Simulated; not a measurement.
# YbPt3, PBE: a self-consistent calculation at fixed positions

Program: an electronic-structure code (development build), plane waves with its own PAW datasets. The cell is a known structure type with other elements put in, then strained and with its atoms displaced. It was generated, and needn't be a real material.

## Input

Lengths are in Å, energies in eV and positions fractional. Keys for the starting density, mixing and convergence are left out.

```yaml
crystal:
  lattice:
    - [4.116565, -0.011721, 0.012443]
    - [-0.011721, 4.157795, -0.032716]
    - [0.012443, -0.032716, 4.119705]
  atoms:
    - { symbol: Yb, position: [0.004026, 0.980419, 0.996212] }
    - { symbol: Pt, position: [0.002502, 0.516896, 0.520586] }
    - { symbol: Pt, position: [0.527386, 0.997483, 0.493855] }
    - { symbol: Pt, position: [0.53219, 0.537763, 0.975071] }
kpoints:
  mp_grid: { grid: [5, 4, 5], shift: [0.5, 0.0, 0.0] }
magnetization:
  spin_polarized: false
scf:
  occupations: { method: fermi_dirac }
  lower_state_search: "off"
hamiltonian:
  pseudopotentials: { kind: paw }
  xc: pbe
basis:
  ecutwfc: 420
```

## Result

- Free energy: -51366.6887 eV per cell, -12841.6722 eV per atom (its zero depends on the PAW datasets)
- Energy extrapolated to zero smearing: -51366.5384 eV per cell
- Valence electrons: 78
- k-points at the start of the run: 51
- Spin: not polarised

Electrons near each atom are the smooth valence density's integral over a sphere (radii in Å: Yb 1.40, Pt 1.40). The spheres may overlap, only waves up to 11 Å⁻¹ are summed, and the values aren't ionic charges.

| Atom | Electrons |
|---|---|
| Yb 1 | 22.30 |
| Pt 2 | 16.97 |
| Pt 3 | 16.96 |
| Pt 4 | 17.00 |

Long-wave Fourier components of the smooth valence density, as the integral over the cell of the density times exp(-iG·r), in electrons:

| h k l | d, Å | Re | Im |
|---|---|---|---|
| 0 1 0 | 4.157 | 5.87 | 7.28 |
| 0 0 1 | 4.119 | 5.50 | 3.82 |
| 1 0 0 | 4.117 | 6.02 | 4.38 |
| 0 1 -1 | 2.950 | 6.29 | 6.22 |
| 1 -1 0 | 2.933 | 5.59 | -1.00 |
| 1 0 1 | 2.921 | 5.58 | 0.61 |
| 1 1 0 | 2.917 | 4.66 | 0.03 |
| 0 1 1 | 2.903 | 5.12 | 0.20 |
| 1 0 -1 | 2.903 | 6.03 | -0.49 |
| 1 -1 1 | 2.407 | 39.0 | -1.72 |
| 1 1 -1 | 2.388 | 37.4 | -5.24 |
| 1 1 1 | 2.373 | 38.0 | -3.69 |
| 1 -1 -1 | 2.372 | 38.1 | -3.42 |
| 0 2 0 | 2.079 | 31.4 | -1.34 |

This state isn't known to be the ground state.
